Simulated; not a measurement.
# S8Tb4K2Cu2, PBE: a self-consistent calculation at fixed positions

Program: an electronic-structure code (development build), plane waves with its own PAW datasets. The cell is a slab in vacuum. It was generated, and needn't be a real material.

## Input

Lengths are in Å, energies in eV and positions fractional. Keys for the starting density, mixing and convergence are left out.

```yaml
crystal:
  lattice:
    - [14.030066, 0.0, 0.0]
    - [-0.005937, 4.058571, 0.0]
    - [0.0, 0.0, 14.362314]
  atoms:
    - { symbol: S, position: [0.75521, 0.531062, 0.095641] }
    - { symbol: S, position: [0.24683, 0.04348, 0.442185] }
    - { symbol: Tb, position: [0.937578, 0.530066, 0.163059] }
    - { symbol: Tb, position: [0.440671, 0.028176, 0.38024] }
    - { symbol: Tb, position: [0.054002, 0.022589, 0.383528] }
    - { symbol: Tb, position: [0.554449, 0.545126, 0.15566] }
    - { symbol: K, position: [0.746022, 0.528343, 0.405833] }
    - { symbol: K, position: [0.250413, 0.022426, 0.141267] }
    - { symbol: Cu, position: [0.747307, 0.036794, 0.183629] }
    - { symbol: Cu, position: [0.251722, 0.550718, 0.349656] }
    - { symbol: S, position: [0.39089, 0.543294, 0.254052] }
    - { symbol: S, position: [0.898019, 0.024444, 0.285062] }
    - { symbol: S, position: [0.614453, 0.006158, 0.283769] }
    - { symbol: S, position: [0.112797, 0.533614, 0.262242] }
    - { symbol: S, position: [0.993857, 0.026704, 0.030372] }
    - { symbol: S, position: [0.506748, 0.016715, 0.030317] }
kpoints:
  mp_grid: { grid: [2, 5, 1], shift: [0.0, 0.5, 0.0] }
magnetization:
  spin_polarized: false
scf:
  occupations: { method: fermi_dirac }
  lower_state_search: "off"
hamiltonian:
  pseudopotentials: { kind: paw }
  xc: pbe
basis:
  ecutwfc: 420
```

## Result

- Free energy: -63315.3823 eV per cell, -3957.2114 eV per atom (its zero depends on the PAW datasets)
- Energy extrapolated to zero smearing: -63313.6924 eV per cell
- Valence electrons: 180
- k-points at the start of the run: 6
- Spin: not polarised

Electrons near each atom are the smooth valence density's integral over a sphere (radii in Å: S 1.32, Tb 1.40, K 1.40, Cu 1.40). The spheres may overlap, only waves up to 11 Å⁻¹ are summed, and the values aren't ionic charges.

| Atom | Electrons |
|---|---|
| S 1 | 5.26 |
| S 2 | 5.29 |
| Tb 3 | 16.80 |
| Tb 4 | 16.83 |
| Tb 5 | 16.88 |
| Tb 6 | 16.79 |
| K 7 | 7.82 |
| K 8 | 7.81 |
| Cu 9 | 18.47 |
| Cu 10 | 18.56 |
| S 11 | 5.39 |
| S 12 | 5.41 |
| S 13 | 5.36 |
| S 14 | 5.37 |
| S 15 | 5.06 |
| S 16 | 5.13 |

Long-wave Fourier components of the smooth valence density, as its integral over the cell times exp(-iG·r), in electrons:

| h k l | d, Å | Re | Im |
|---|---|---|---|
| 0 0 1 | 14.362 | -4.20 | -130 |
| 1 0 0 | 14.030 | -0.36 | 0.59 |
| 1 0 1 | 10.036 | 2.19 | 32.0 |
| 1 0 -1 | 10.036 | -4.85 | 31.5 |
| 0 0 2 | 7.181 | -32.4 | 6.96 |
| 2 0 0 | 7.015 | 3.26 | 1.40 |
| 1 0 2 | 6.393 | 43.6 | -7.58 |
| 1 0 -2 | 6.393 | -44.2 | -10.3 |
| 2 0 1 | 6.303 | 11.5 | 2.35 |
| 2 0 -1 | 6.303 | 8.53 | -1.67 |
| 2 0 2 | 5.018 | 8.29 | -3.45 |
| 2 0 -2 | 5.018 | 7.73 | 0.54 |
| 0 0 3 | 4.787 | -4.24 | -34.7 |
| 3 0 0 | 4.677 | 1.24 | 1.74 |

This state isn't known to be the ground state.
